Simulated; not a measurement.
# Ru2Lu2Au2Y2O4, PBE: a self-consistent calculation at fixed positions

Program: an electronic-structure code (development build), plane waves with its own PAW datasets. The cell is a stack of two films. It was generated, and needn't be a real material.

## Input

Lengths are in Å, energies in eV and positions fractional. Keys for the starting density, mixing and convergence are left out.

```yaml
crystal:
  lattice:
    - [3.446645, 0.006317, 0.063688]
    - [0.884056, -3.220607, 0.000401]
    - [0.362752, 0.098171, 20.023576]
  atoms:
    - { symbol: Ru, position: [0.475385, 0.482287, 0.125299] }
    - { symbol: Ru, position: [0.492155, 0.45637, 0.292679] }
    - { symbol: Lu, position: [0.977382, 0.026927, 0.042875] }
    - { symbol: Lu, position: [0.968154, 0.003072, 0.208346] }
    - { symbol: Au, position: [0.832521, 0.233335, 0.632507] }
    - { symbol: Au, position: [0.183292, 0.60588, 0.935141] }
    - { symbol: "Y", position: [0.567662, 0.917848, 0.469822] }
    - { symbol: "Y", position: [0.529476, 0.909822, 0.77942] }
    - { symbol: O, position: [0.855101, 0.241375, 0.518413] }
    - { symbol: O, position: [0.191503, 0.557589, 0.837014] }
    - { symbol: O, position: [0.837224, 0.238362, 0.729191] }
    - { symbol: O, position: [0.163175, 0.56863, 0.41733] }
kpoints:
  mp_grid: { grid: [5, 6, 1], shift: [0.0, 0.5, 0.0] }
magnetization:
  spin_polarized: false
scf:
  occupations: { method: fermi_dirac, width: 0.0134 }
  lower_state_search: "off"
hamiltonian:
  pseudopotentials: { kind: paw }
  xc: pbe
total_charge: 2
basis:
  ecutwfc: 420
```

## Result

- Free energy: -77514.8875 eV per cell, -6459.5740 eV per atom (its zero depends on the PAW datasets)
- Energy extrapolated to zero smearing: -77514.8828 eV per cell
- Valence electrons: 164
- k-points at the start of the run: 15
- Spin: not polarised

Electrons near each atom are the smooth valence density's integral over a sphere (radii in Å: Ru 1.40, Lu 1.40, Au 1.40, Y 1.40, O 0.95). The spheres may overlap, only waves up to 11 Å⁻¹ are summed, and the values aren't ionic charges.

| Atom | Electrons |
|---|---|
| Ru 1 | 15.14 |
| Ru 2 | 14.65 |
| Lu 3 | 23.06 |
| Lu 4 | 23.16 |
| Au 5 | 17.68 |
| Au 6 | 17.84 |
| Y 7 | 9.11 |
| Y 8 | 9.07 |
| O 9 | 5.66 |
| O 10 | 5.67 |
| O 11 | 5.77 |
| O 12 | 5.49 |

Long-wave Fourier components of the smooth valence density, as its integral over the cell times exp(-iG·r), in electrons:

| h k l | d, Å | Re | Im |
|---|---|---|---|
| 0 0 1 | 20.013 | 24.4 | -18.3 |
| 0 0 2 | 10.006 | -2.28 | -21.8 |
| 0 0 3 | 6.671 | -2.30 | 4.48 |
| 0 0 4 | 5.003 | 13.0 | 7.77 |
| 0 0 5 | 4.003 | 5.29 | -20.1 |
| 0 0 6 | 3.336 | -6.59 | 9.00 |
| 1 0 0 | 3.324 | 25.0 | 6.22 |
| 1 0 1 | 3.299 | 13.2 | -20.3 |
| 1 0 -1 | 3.259 | 21.6 | -20.9 |
| 0 1 0 | 3.222 | 8.69 | -11.8 |
| 1 0 2 | 3.191 | 41.3 | -25.1 |
| 0 1 -1 | 3.186 | 0.62 | 20.0 |
| 0 1 1 | 3.176 | 8.02 | 8.56 |
| 1 0 -2 | 3.119 | -15.3 | 8.34 |

This state isn't known to be the ground state.
